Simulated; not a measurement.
# CoF3, r2SCAN: a self-consistent calculation at fixed positions

Program: an electronic-structure code (development build), plane waves with its own PAW datasets. The cell is a known structure type with other elements put in, at an estimated volume. It was generated, and needn't be a real material.

## Input

Lengths are in Å, energies in eV and positions fractional. Keys for the starting density, mixing and convergence are left out.

```yaml
crystal:
  lattice:
    - [3.80622043, 0.0, 0.0]
    - [0.0, 3.80622043, 0.0]
    - [0.0, 0.0, 3.80622043]
  atoms:
    - { symbol: Co, position: [0.0, 0.0, 0.0], spin: 4.0 }
    - { symbol: F, position: [0.5, 0.0, 0.0] }
    - { symbol: F, position: [0.0, 0.5, 0.0] }
    - { symbol: F, position: [0.0, 0.0, 0.5] }
kpoints:
  mp_grid: { grid: [5, 5, 5], shift: [0.0, 0.0, 0.0] }
magnetization:
  spin_polarized: true
scf:
  occupations: { method: fermi_dirac }
hamiltonian:
  pseudopotentials: { kind: paw }
  xc: r2scan
basis:
  ecutwfc: 500
```

## Result

- Free energy: -7560.3857 eV per cell, -1890.0964 eV per atom (its zero depends on the PAW datasets)
- Energy extrapolated to zero smearing: -7560.3533 eV per cell
- Valence electrons: 38
- k-points at the start of the run: 63 (the crystal's symmetry wasn't imposed)
- Spin: collinear
- Total spin moment of the cell: about 4.0 μB

Electrons near each atom are the smooth valence density's integral over a sphere (radii in Å: Co 1.39, F 0.96). The spheres may overlap, only waves up to 11 Å⁻¹ are summed, and the values aren't ionic charges. The spin moments are the program's own, from other spheres that don't overlap.

| Atom | Electrons | Spin moment, μB |
|---|---|---|
| Co 1 | 17.08 | 3.14 |
| F 2 | 6.76 | 0.21 |
| F 3 | 6.75 | 0.22 |
| F 4 | 6.75 | 0.22 |

Long-wave Fourier components of the smooth valence density, as the integral over the cell of the density times exp(-iG·r), in electrons:

| h k l | d, Å | Re | Im |
|---|---|---|---|
| 0 0 1 | 3.806 | 19.4 | 0.00 |
| 0 1 0 | 3.806 | 19.4 | 0.00 |
| 1 0 0 | 3.806 | 19.4 | 0.00 |
| 0 1 1 | 2.691 | 6.33 | 0.00 |
| 0 1 -1 | 2.691 | 6.43 | 0.00 |
| 1 0 1 | 2.691 | 6.37 | 0.00 |
| 1 0 -1 | 2.691 | 6.37 | 0.00 |
| 1 1 0 | 2.691 | 6.37 | 0.00 |
| 1 -1 0 | 2.691 | 6.37 | 0.00 |
| 1 1 1 | 2.197 | -3.00 | 0.00 |
| 1 1 -1 | 2.197 | -2.95 | 0.00 |
| 1 -1 1 | 2.197 | -2.95 | 0.00 |
| 1 -1 -1 | 2.197 | -3.00 | 0.00 |
| 0 0 2 | 1.903 | 20.5 | 0.00 |

This state isn't known to be the ground state.
